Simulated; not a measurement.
# Tl4Zr2S6, PBE: a self-consistent calculation at fixed positions

Program: an electronic-structure code (development build), plane waves with its own PAW datasets. The cell matches entry 7019865 of the Crystallography Open Database, at 1.048 times its volume per atom.

## Input

Lengths are in Å, energies in eV and positions fractional. Keys for the starting density, mixing and convergence are left out.

```yaml
crystal:
  lattice:
    - [8.040194, 0.0, 0.0]
    - [0.0, 3.824219, 0.0]
    - [-1.357963, 0.0, 10.348224]
  atoms:
    - { symbol: Tl, position: [0.06374, 0.25, 0.66029] }
    - { symbol: Tl, position: [0.93626, 0.75, 0.33971] }
    - { symbol: Tl, position: [0.75009, 0.25, 0.00227] }
    - { symbol: Tl, position: [0.24991, 0.75, 0.99773] }
    - { symbol: Zr, position: [0.41111, 0.25, 0.33548] }
    - { symbol: Zr, position: [0.58889, 0.75, 0.66452] }
    - { symbol: S, position: [0.1362, 0.25, 0.1927] }
    - { symbol: S, position: [0.8638, 0.75, 0.8073] }
    - { symbol: S, position: [0.4565, 0.25, 0.7868] }
    - { symbol: S, position: [0.5435, 0.75, 0.2132] }
    - { symbol: S, position: [0.6888, 0.25, 0.51506] }
    - { symbol: S, position: [0.3112, 0.75, 0.48494] }
kpoints:
  mp_grid: { grid: [3, 5, 2], shift: [0.5, 0.0, 0.5] }
magnetization:
  spin_polarized: false
scf:
  occupations: { method: fermi_dirac }
  lower_state_search: "off"
hamiltonian:
  pseudopotentials: { kind: paw }
  xc: pbe
basis:
  ecutwfc: 420
```

## Result

- Free energy: -59568.7226 eV per cell, -4964.0602 eV per atom (its zero depends on the PAW datasets)
- Energy extrapolated to zero smearing: -59568.7215 eV per cell
- Valence electrons: 112
- k-points at the start of the run: 9
- Spin: not polarised

Electrons near each atom are the smooth valence density's integral over a sphere (radii in Å: Tl 1.40, Zr 1.40, S 1.32). The spheres may overlap, only waves up to 11 Å⁻¹ are summed, and the values aren't ionic charges.

| Atom | Electrons |
|---|---|
| Tl 1 | 11.15 |
| Tl 2 | 11.15 |
| Tl 3 | 11.16 |
| Tl 4 | 11.16 |
| Zr 5 | 9.89 |
| Zr 6 | 9.89 |
| S 7 | 5.30 |
| S 8 | 5.30 |
| S 9 | 5.32 |
| S 10 | 5.32 |
| S 11 | 5.36 |
| S 12 | 5.36 |

Long-wave Fourier components of the smooth valence density, as the integral over the cell of the density times exp(-iG·r), in electrons:

| h k l | d, Å | Re | Im |
|---|---|---|---|
| 0 0 1 | 10.348 | -4.68 | 0.00 |
| 1 0 0 | 7.972 | -3.79 | 0.00 |
| 1 0 -1 | 6.754 | 8.72 | 0.00 |
| 1 0 1 | 5.952 | -5.10 | 0.00 |
| 0 0 2 | 5.174 | -3.20 | 0.00 |
| 1 0 -2 | 4.623 | -0.62 | 0.00 |
| 1 0 2 | 4.103 | -0.96 | 0.00 |
| 2 0 0 | 3.986 | 1.15 | 0.00 |
| 2 0 -1 | 3.893 | -32.3 | 0.00 |
| 0 1 1 | 3.587 | 2.51 | 0.00 |
| 0 1 -1 | 3.587 | -2.51 | 0.00 |
| 2 0 1 | 3.567 | -8.33 | 0.00 |
| 0 0 3 | 3.449 | 28.6 | 0.00 |
| 1 1 0 | 3.448 | 1.90 | 0.00 |

This state isn't known to be the ground state.
